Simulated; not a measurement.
# Ba2CuWO6, a composed functional: a self-consistent calculation at fixed positions

Program: an electronic-structure code (development build), plane waves with its own PAW datasets. The cell is a slab in vacuum. It was generated, and needn't be a real material.

## Input

Lengths are in Å, energies in eV and positions fractional. Keys for the starting density, mixing and convergence are left out.

```yaml
crystal:
  lattice:
    - [5.635388, 0.0, 0.0]
    - [2.831962, 5.180541, 0.0]
    - [0.0, 0.0, 14.177324]
  atoms:
    - { symbol: Ba, position: [0.36916, 0.398228, 0.127682] }
    - { symbol: Ba, position: [0.007063, 0.105775, 0.293481] }
    - { symbol: Cu, position: [0.027799, 0.039536, 0.040673] }
    - { symbol: W, position: [0.687625, 0.757667, 0.209233] }
    - { symbol: O, position: [0.377651, 0.909155, 0.114501] }
    - { symbol: O, position: [0.884427, 0.886389, 0.130464] }
    - { symbol: O, position: [0.995752, 0.593091, 0.292552] }
    - { symbol: O, position: [0.504715, 0.616022, 0.28493] }
    - { symbol: O, position: [0.525991, 0.051115, 0.279925] }
    - { symbol: O, position: [0.832901, 0.438232, 0.132639] }
kpoints:
  mp_grid: { grid: [4, 4, 1], shift: [0.5, 0.0, 0.0] }
magnetization:
  spin_polarized: false
scf:
  occupations: { method: fermi_dirac }
  lower_state_search: "off"
hamiltonian:
  pseudopotentials: { kind: paw }
  xc:
    exchange: { pbe: { weight: 1.0, kappa: 0.999, mu: 0.1546 } }
    correlation: { pbe: { weight: 1.0, beta: 0.0661 } }
basis:
  ecutwfc: 420
```

## Result

- Free energy: -32043.1513 eV per cell, -3204.3151 eV per atom (its zero depends on the PAW datasets)
- Energy extrapolated to zero smearing: -32043.0314 eV per cell
- Valence electrons: 89
- k-points at the start of the run: 8
- Spin: not polarised

Electrons near each atom are the smooth valence density's integral over a sphere (radii in Å: Ba 1.40, Cu 1.40, W 1.40, O 0.95). The spheres may overlap, only waves up to 11 Å⁻¹ are summed, and the values aren't ionic charges.

| Atom | Electrons |
|---|---|
| Ba 1 | 7.36 |
| Ba 2 | 7.33 |
| Cu 3 | 18.35 |
| W 4 | 13.42 |
| O 5 | 5.60 |
| O 6 | 5.67 |
| O 7 | 5.59 |
| O 8 | 5.60 |
| O 9 | 5.72 |
| O 10 | 5.62 |

Long-wave Fourier components of the smooth valence density, as its integral over the cell times exp(-iG·r), in electrons:

| h k l | d, Å | Re | Im |
|---|---|---|---|
| 0 0 1 | 14.177 | 34.0 | -63.9 |
| 0 0 2 | 7.089 | -17.9 | -28.3 |
| 0 1 0 | 5.181 | 17.0 | 8.23 |
| 1 1 0 | 4.956 | 4.13 | -12.0 |
| 1 0 0 | 4.945 | 12.0 | 7.63 |
| 0 1 1 | 4.866 | 25.6 | -5.57 |
| 0 1 -1 | 4.866 | 4.85 | 3.73 |
| 0 0 3 | 4.726 | 3.54 | -2.90 |
| 1 1 1 | 4.679 | 5.49 | -0.12 |
| 1 1 -1 | 4.679 | 18.3 | -13.4 |
| 1 0 1 | 4.669 | 22.6 | -1.10 |
| 1 0 -1 | 4.669 | 3.29 | -0.52 |
| 0 1 2 | 4.183 | 16.2 | -19.4 |
| 0 1 -2 | 4.183 | 10.3 | -5.38 |

This state isn't known to be the ground state.
